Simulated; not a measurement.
# Zn2P2Lu, PBE: a self-consistent calculation at fixed positions

Program: an electronic-structure code (development build), plane waves with its own PAW datasets. The cell is a known structure type with other elements put in, at an estimated volume. It was generated, and needn't be a real material.

## Input

Lengths are in Å, energies in eV and positions fractional. Keys for the starting density, mixing and convergence are left out.

```yaml
crystal:
  lattice:
    - [2.00912, 3.479895, 0.0]
    - [-2.00912, 3.479895, 0.0]
    - [0.0, 0.0, 6.715988]
  atoms:
    - { symbol: Zn, position: [0.3333, 0.3334, 0.634] }
    - { symbol: Zn, position: [0.6667, 0.6666, 0.366] }
    - { symbol: P, position: [0.3333, 0.3334, 0.2589] }
    - { symbol: P, position: [0.6667, 0.6666, 0.7411] }
    - { symbol: Lu, position: [0.0, 0.0, 0.0] }
kpoints:
  mp_grid: { grid: [5, 5, 3], shift: [0.0, 0.0, 0.0] }
magnetization:
  spin_polarized: false
scf:
  occupations: { method: fermi_dirac, width: 0.1199 }
  lower_state_search: "off"
hamiltonian:
  pseudopotentials: { kind: paw }
  xc: pbe
basis:
  ecutwfc: 420
```

## Result

- Free energy: -22884.8486 eV per cell, -4576.9697 eV per atom (its zero depends on the PAW datasets)
- Energy extrapolated to zero smearing: -22884.8010 eV per cell
- Valence electrons: 59
- k-points at the start of the run: 24
- Spin: not polarised

Electrons near each atom are the smooth valence density's integral over a sphere (radii in Å: Zn 1.40, P 1.39, Lu 1.40). The spheres may overlap, only waves up to 11 Å⁻¹ are summed, and the values aren't ionic charges.

| Atom | Electrons |
|---|---|
| Zn 1 | 11.35 |
| Zn 2 | 11.35 |
| P 3 | 4.68 |
| P 4 | 4.68 |
| Lu 5 | 22.78 |

Long-wave Fourier components of the smooth valence density, as its integral over the cell times exp(-iG·r), in electrons:

| h k l | d, Å | Re | Im |
|---|---|---|---|
| 0 0 1 | 6.716 | 7.64 | 0.00 |
| 0 1 0 | 3.480 | 7.10 | 0.00 |
| 1 0 0 | 3.480 | 7.11 | 0.00 |
| 1 1 0 | 3.480 | 7.11 | 0.00 |
| 0 0 2 | 3.358 | 11.7 | 0.00 |
| 0 1 1 | 3.090 | 30.9 | 0.00 |
| 0 1 -1 | 3.090 | 15.5 | 0.00 |
| 1 0 1 | 3.090 | 30.9 | 0.00 |
| 1 0 -1 | 3.090 | 15.5 | 0.00 |
| 1 1 1 | 3.090 | 15.5 | 0.00 |
| 1 1 -1 | 3.090 | 30.9 | 0.00 |
| 0 1 2 | 2.416 | 4.12 | 0.00 |
| 0 1 -2 | 2.416 | 29.1 | 0.00 |
| 1 0 2 | 2.416 | 4.12 | 0.00 |

This state isn't known to be the ground state.
